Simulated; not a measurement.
# F12Na2Mn2Cs4, a composed functional: a self-consistent calculation at fixed positions

Program: an electronic-structure code (development build), plane waves with its own PAW datasets. The cell is a slab in vacuum. It was generated, and needn't be a real material.

## Input

Lengths are in Å, energies in eV and positions fractional. Keys for the starting density, mixing and convergence are left out.

```yaml
crystal:
  lattice:
    - [6.444811, 0.0, 0.0]
    - [2.929418, -5.468693, 0.0]
    - [0.0, 0.0, 25.82956755]
  atoms:
    - { symbol: F, position: [0.357605, 0.957926, 0.42288706] }
    - { symbol: F, position: [0.711599, 0.320225, 0.61796358] }
    - { symbol: F, position: [0.037207, 0.351721, 0.41123928] }
    - { symbol: F, position: [0.26878, 0.739154, 0.6199769] }
    - { symbol: F, position: [0.86273, 0.259648, 0.33173784] }
    - { symbol: F, position: [0.141127, 0.622005, 0.52895687] }
    - { symbol: F, position: [0.254063, 0.848821, 0.33530841] }
    - { symbol: F, position: [0.605193, 0.15019, 0.52162835] }
    - { symbol: F, position: [0.258387, 0.21293, 0.32908023] }
    - { symbol: F, position: [0.580335, 0.593549, 0.53930665] }
    - { symbol: F, position: [0.967905, 0.995181, 0.42834688] }
    - { symbol: F, position: [0.306908, 0.307504, 0.6103912] }
    - { symbol: Na, position: [0.770705, 0.784011, 0.47810897] }
    - { symbol: Na, position: [0.095609, 0.136493, 0.67091977] }
    - { symbol: Mn, position: [0.101761, 0.131644, 0.37872853] }
    - { symbol: Mn, position: [0.42096, 0.491363, 0.57670651] }
    - { symbol: Cs, position: [0.425168, 0.454715, 0.42676652] }
    - { symbol: Cs, position: [0.769818, 0.78629, 0.61738261] }
    - { symbol: Cs, position: [0.768043, 0.81604, 0.33740044] }
    - { symbol: Cs, position: [0.130709, 0.096781, 0.53139116] }
kpoints:
  mp_grid: { grid: [3, 4, 1], shift: [0.5, 0.0, 0.0] }
magnetization:
  spin_polarized: false
scf:
  occupations: { method: fermi_dirac, width: 0.1191 }
  lower_state_search: "off"
hamiltonian:
  pseudopotentials: { kind: paw }
  xc:
    exchange: { pbe: { weight: 1.0, kappa: 0.874, mu: 0.162 } }
    correlation: pbe
efield:
  axis: 3
  dipole_correction: true
  amplitude: 0.244
basis:
  ecutwfc: 420
```

## Result

- Free energy: -42825.8189 eV per cell, -2141.2909 eV per atom (its zero depends on the PAW datasets)
- Energy extrapolated to zero smearing: -42825.3558 eV per cell
- Valence electrons: 168
- k-points at the start of the run: 7
- Spin: not polarised

Electrons near each atom are the smooth valence density's integral over a sphere (radii in Å: F 0.96, Na 1.40, Mn 1.40, Cs 1.40). The spheres may overlap, only waves up to 11 Å⁻¹ are summed, and the values aren't ionic charges.

| Atom | Electrons |
|---|---|
| F 1 | 6.72 |
| F 2 | 6.68 |
| F 3 | 7.04 |
| F 4 | 6.74 |
| F 5 | 6.69 |
| F 6 | 6.68 |
| F 7 | 6.68 |
| F 8 | 6.66 |
| F 9 | 6.69 |
| F 10 | 6.77 |
| F 11 | 6.69 |
| F 12 | 6.72 |
| Na 13 | 8.18 |
| Na 14 | 8.11 |
| Mn 15 | 17.62 |
| Mn 16 | 15.91 |
| Cs 17 | 6.70 |
| Cs 18 | 6.69 |
| Cs 19 | 6.69 |
| Cs 20 | 6.71 |

Long-wave Fourier components of the smooth valence density, as its integral over the cell times exp(-iG·r), in electrons:

| h k l | d, Å | Re | Im |
|---|---|---|---|
| 0 0 1 | 25.830 | -130 | -11.1 |
| 0 0 2 | 12.915 | 44.7 | 7.14 |
| 0 0 3 | 8.610 | 26.2 | 9.79 |
| 0 0 4 | 6.457 | -44.9 | -22.9 |
| 1 0 0 | 5.681 | 7.48 | -23.6 |
| 1 0 1 | 5.548 | -3.72 | 0.44 |
| 1 0 -1 | 5.548 | 2.21 | 32.1 |
| 0 1 0 | 5.469 | 7.74 | -15.9 |
| 1 1 0 | 5.421 | 14.7 | -16.1 |
| 0 1 1 | 5.350 | -6.93 | -10.5 |
| 0 1 -1 | 5.350 | 4.02 | 27.2 |
| 1 1 1 | 5.306 | -28.2 | 15.5 |
| 1 1 -1 | 5.306 | 3.39 | -3.30 |
| 1 0 2 | 5.200 | -8.29 | 26.8 |

This state isn't known to be the ground state.
